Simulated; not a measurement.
# Na2H6SnO6, a composed functional: a self-consistent calculation at fixed positions

Program: an electronic-structure code (development build), plane waves with its own PAW datasets. The cell is disordered. It was generated, and needn't be a real material.

## Input

Lengths are in Å, energies in eV and positions fractional. Keys for the starting density, mixing and convergence are left out.

```yaml
crystal:
  lattice:
    - [5.494895, -0.232124, 0.136081]
    - [-1.148226, 4.211725, 0.37124]
    - [0.949235, 0.157368, 6.518572]
  atoms:
    - { symbol: Na, position: [0.463585, 0.421669, 0.877274] }
    - { symbol: Na, position: [0.590885, 0.062902, 0.46144] }
    - { symbol: H, position: [0.609322, 0.975965, 0.892491] }
    - { symbol: H, position: [0.776459, 0.604659, 0.170039] }
    - { symbol: H, position: [0.942407, 0.191841, 0.635519] }
    - { symbol: H, position: [0.79079, 0.697675, 0.576678] }
    - { symbol: H, position: [0.762267, 0.85048, 0.992617] }
    - { symbol: H, position: [0.058792, 0.037715, 0.492694] }
    - { symbol: Sn, position: [0.065399, 0.75767, 0.778476] }
    - { symbol: O, position: [0.249375, 0.401759, 0.515731] }
    - { symbol: O, position: [0.020879, 0.033476, 0.07872] }
    - { symbol: O, position: [0.794874, 0.278105, 0.073505] }
    - { symbol: O, position: [0.205023, 0.706585, 0.141722] }
    - { symbol: O, position: [0.247779, 0.183528, 0.266425] }
    - { symbol: O, position: [0.941977, 0.783345, 0.336573] }
kpoints:
  mp_grid: { grid: [4, 4, 3], shift: [0.5, 0.5, 0.5] }
magnetization:
  spin_polarized: false
scf:
  occupations: { method: methfessel_paxton, width: 0.0516 }
  lower_state_search: "off"
hamiltonian:
  pseudopotentials: { kind: paw }
  xc: { exchange: { rpbe: 0.86, rpw86: 0.14 }, correlation: lda }
basis:
  ecutwfc: 420
```

## Result

- Free energy: -12637.4564 eV per cell, -842.4971 eV per atom (its zero depends on the PAW datasets)
- Energy extrapolated to zero smearing: -12637.4566 eV per cell
- Valence electrons: 74
- k-points at the start of the run: 24
- Spin: not polarised

Electrons near each atom are the smooth valence density's integral over a sphere (radii in Å: Na 1.40, H 0.66, Sn 1.40, O 0.95). The spheres may overlap, only waves up to 11 Å⁻¹ are summed, and the values aren't ionic charges.

| Atom | Electrons |
|---|---|
| Na 1 | 8.29 |
| Na 2 | 8.21 |
| H 3 | 0.56 |
| H 4 | 0.48 |
| H 5 | 0.56 |
| H 6 | 0.61 |
| H 7 | 0.57 |
| H 8 | 0.49 |
| Sn 9 | 12.07 |
| O 10 | 5.39 |
| O 11 | 5.39 |
| O 12 | 5.40 |
| O 13 | 5.30 |
| O 14 | 5.32 |
| O 15 | 5.39 |

Long-wave Fourier components of the smooth valence density, as its integral over the cell times exp(-iG·r), in electrons:

| h k l | d, Å | Re | Im |
|---|---|---|---|
| 0 0 1 | 6.444 | 4.28 | -3.02 |
| 1 0 0 | 5.144 | 10.7 | -8.61 |
| 1 0 1 | 4.474 | 5.88 | -1.81 |
| 0 1 0 | 4.145 | 3.67 | 0.91 |
| 1 -1 0 | 3.885 | 3.11 | -10.2 |
| 0 1 1 | 3.707 | -11.2 | -7.22 |
| 1 0 -1 | 3.681 | 3.89 | 3.00 |
| 1 -1 1 | 3.373 | 5.88 | -3.84 |
| 0 1 -1 | 3.301 | 1.08 | 9.25 |
| 1 -1 -1 | 3.283 | -0.80 | -4.78 |
| 0 0 2 | 3.222 | 1.85 | 4.26 |
| 1 0 2 | 3.011 | -11.6 | -0.77 |
| 1 1 0 | 2.820 | 7.63 | 20.9 |
| 1 1 1 | 2.791 | 11.6 | -1.25 |

This state isn't known to be the ground state.
